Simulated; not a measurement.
# ErHg, HSE06: a self-consistent calculation at fixed positions

Program: an electronic-structure code (development build), plane waves with its own PAW datasets. The cell is a known structure type with other elements put in, at an estimated volume. It was generated, and needn't be a real material.

## Input

Lengths are in Å, energies in eV and positions fractional. Keys for the starting density, mixing and convergence are left out.

```yaml
crystal:
  lattice:
    - [3.605851, 0.0, 0.0]
    - [0.0, 3.605851, 0.0]
    - [0.0, 0.0, 3.605851]
  atoms:
    - { symbol: Er, position: [0.5, 0.5, 0.5], spin: 3.0 }
    - { symbol: Hg, position: [0.0, 0.0, 0.0], spin: 0.0 }
kpoints:
  mp_grid: { grid: [3, 3, 3], shift: [0, 0, 0] }
magnetization:
  spin_polarized: true
scf:
  occupations: { method: methfessel_paxton, width: 0.15 }
hamiltonian:
  pseudopotentials: { kind: paw }
  xc: hse06
basis:
  ecutwfc: 420
```

## Result

The hybrid ran on the mesh above. Its free energy and density were then corrected to a 5×5×5 mesh, by adding the change that a PBE run showed between the two meshes.

- Free energy: -25905.1579 eV per cell, -12952.5790 eV per atom (its zero depends on the PAW datasets)
- Valence electrons: 42
- Spin: collinear
- Total spin moment of the cell: about 2.6 μB

Electrons near each atom are the smooth valence density's integral over a sphere (radii in Å: Er 1.40, Hg 1.40). The spheres may overlap, only waves up to 11 Å⁻¹ are summed, and the values aren't ionic charges. The spin moments are the program's own, from other spheres that don't overlap.

| Atom | Electrons | Spin moment, μB |
|---|---|---|
| Er 1 | 19.75 | 2.94 |
| Hg 2 | 18.77 | -0.10 |

Long-wave Fourier components of the smooth valence density, as its integral over the cell times exp(-iG·r), in electrons:

| h k l | d, Å | Re | Im |
|---|---|---|---|
| 0 0 1 | 3.606 | -1.61 | 0.00 |
| 0 1 0 | 3.606 | -1.61 | 0.00 |
| 1 0 0 | 3.606 | -1.61 | 0.00 |
| 0 1 1 | 2.550 | 23.4 | 0.00 |
| 0 1 -1 | 2.550 | 23.4 | 0.00 |
| 1 0 1 | 2.550 | 23.4 | 0.00 |
| 1 0 -1 | 2.550 | 23.4 | 0.00 |
| 1 1 0 | 2.550 | 23.4 | 0.00 |
| 1 -1 0 | 2.550 | 23.4 | 0.00 |
| 1 1 1 | 2.082 | -2.53 | 0.00 |
| 1 1 -1 | 2.082 | -2.53 | 0.00 |
| 1 -1 1 | 2.082 | -2.53 | 0.00 |
| 1 -1 -1 | 2.082 | -2.53 | 0.00 |
| 0 0 2 | 1.803 | 15.4 | 0.00 |

A later search on this cell and these settings reached a lower state, so the state above isn't the ground state. A hybrid can settle in a wrong state on a partly filled d or f shell, so these values are doubtful.
